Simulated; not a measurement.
# Lu4Si4Au4, PBE: a self-consistent calculation at fixed positions

Program: an electronic-structure code (development build), plane waves with its own PAW datasets. The cell is strained, with displaced atoms. It was generated, and needn't be a real material.

## Input

Lengths are in Å, energies in eV and positions fractional. Keys for the starting density, mixing and convergence are left out.

```yaml
crystal:
  lattice:
    - [6.451982, 3.65411, -0.002369]
    - [-2.188341, 3.719375, 0.049355]
    - [-0.043341, 0.070486, 7.132102]
  atoms:
    - { symbol: Lu, position: [0.006981, 0.011215, 0.00823] }
    - { symbol: Lu, position: [0.496958, 0.501123, 0.987582] }
    - { symbol: Lu, position: [0.001168, 0.009888, 0.503009] }
    - { symbol: Lu, position: [0.495056, 0.492675, 0.506623] }
    - { symbol: Si, position: [0.175344, 0.509637, 0.294943] }
    - { symbol: Si, position: [0.672769, 0.001651, 0.296385] }
    - { symbol: Si, position: [0.171252, 0.512006, 0.708983] }
    - { symbol: Si, position: [0.667994, 0.999336, 0.702598] }
    - { symbol: Au, position: [0.334211, 0.989394, 0.21991] }
    - { symbol: Au, position: [0.828505, 0.500103, 0.217871] }
    - { symbol: Au, position: [0.331396, 0.994422, 0.777275] }
    - { symbol: Au, position: [0.844787, 0.503359, 0.769415] }
kpoints:
  mp_grid: { grid: [3, 4, 3], shift: [0.5, 0.0, 0.5] }
magnetization:
  spin_polarized: false
scf:
  occupations: { method: fermi_dirac }
  lower_state_search: "off"
hamiltonian:
  pseudopotentials: { kind: paw }
  xc: pbe
basis:
  ecutwfc: 420
```

## Result

- Free energy: -114079.0571 eV per cell, -9506.5881 eV per atom (its zero depends on the PAW datasets)
- Energy extrapolated to zero smearing: -114079.0107 eV per cell
- Valence electrons: 192
- k-points at the start of the run: 19
- Spin: not polarised

Electrons near each atom are the smooth valence density's integral over a sphere (radii in Å: Lu 1.40, Si 1.40, Au 1.40). The spheres may overlap, only waves up to 11 Å⁻¹ are summed, and the values aren't ionic charges.

| Atom | Electrons |
|---|---|
| Lu 1 | 22.89 |
| Lu 2 | 22.88 |
| Lu 3 | 22.96 |
| Lu 4 | 22.98 |
| Si 5 | 3.50 |
| Si 6 | 3.48 |
| Si 7 | 3.59 |
| Si 8 | 3.46 |
| Au 9 | 18.09 |
| Au 10 | 18.06 |
| Au 11 | 18.12 |
| Au 12 | 18.07 |

Long-wave Fourier components of the smooth valence density, as the integral over the cell of the density times exp(-iG·r), in electrons:

| h k l | d, Å | Re | Im |
|---|---|---|---|
| 1 0 0 | 7.414 | 0.59 | -2.86 |
| 0 0 1 | 7.131 | 8.09 | 2.27 |
| 1 0 -1 | 5.140 | -1.03 | 0.42 |
| 1 0 1 | 5.138 | 0.72 | -2.73 |
| 0 1 0 | 4.314 | -0.12 | -1.37 |
| 1 -1 0 | 3.756 | 44.3 | -39.1 |
| 0 1 1 | 3.729 | 0.48 | -1.95 |
| 2 0 0 | 3.707 | 46.0 | 42.0 |
| 1 1 0 | 3.702 | 46.4 | -43.2 |
| 0 1 -1 | 3.654 | 0.33 | 4.11 |
| 0 0 2 | 3.565 | 19.3 | -3.73 |
| 1 -1 -1 | 3.351 | -3.81 | -9.71 |
| 1 1 1 | 3.312 | -4.42 | -11.1 |
| 1 -1 1 | 3.296 | -3.79 | -7.49 |

This state isn't known to be the ground state.
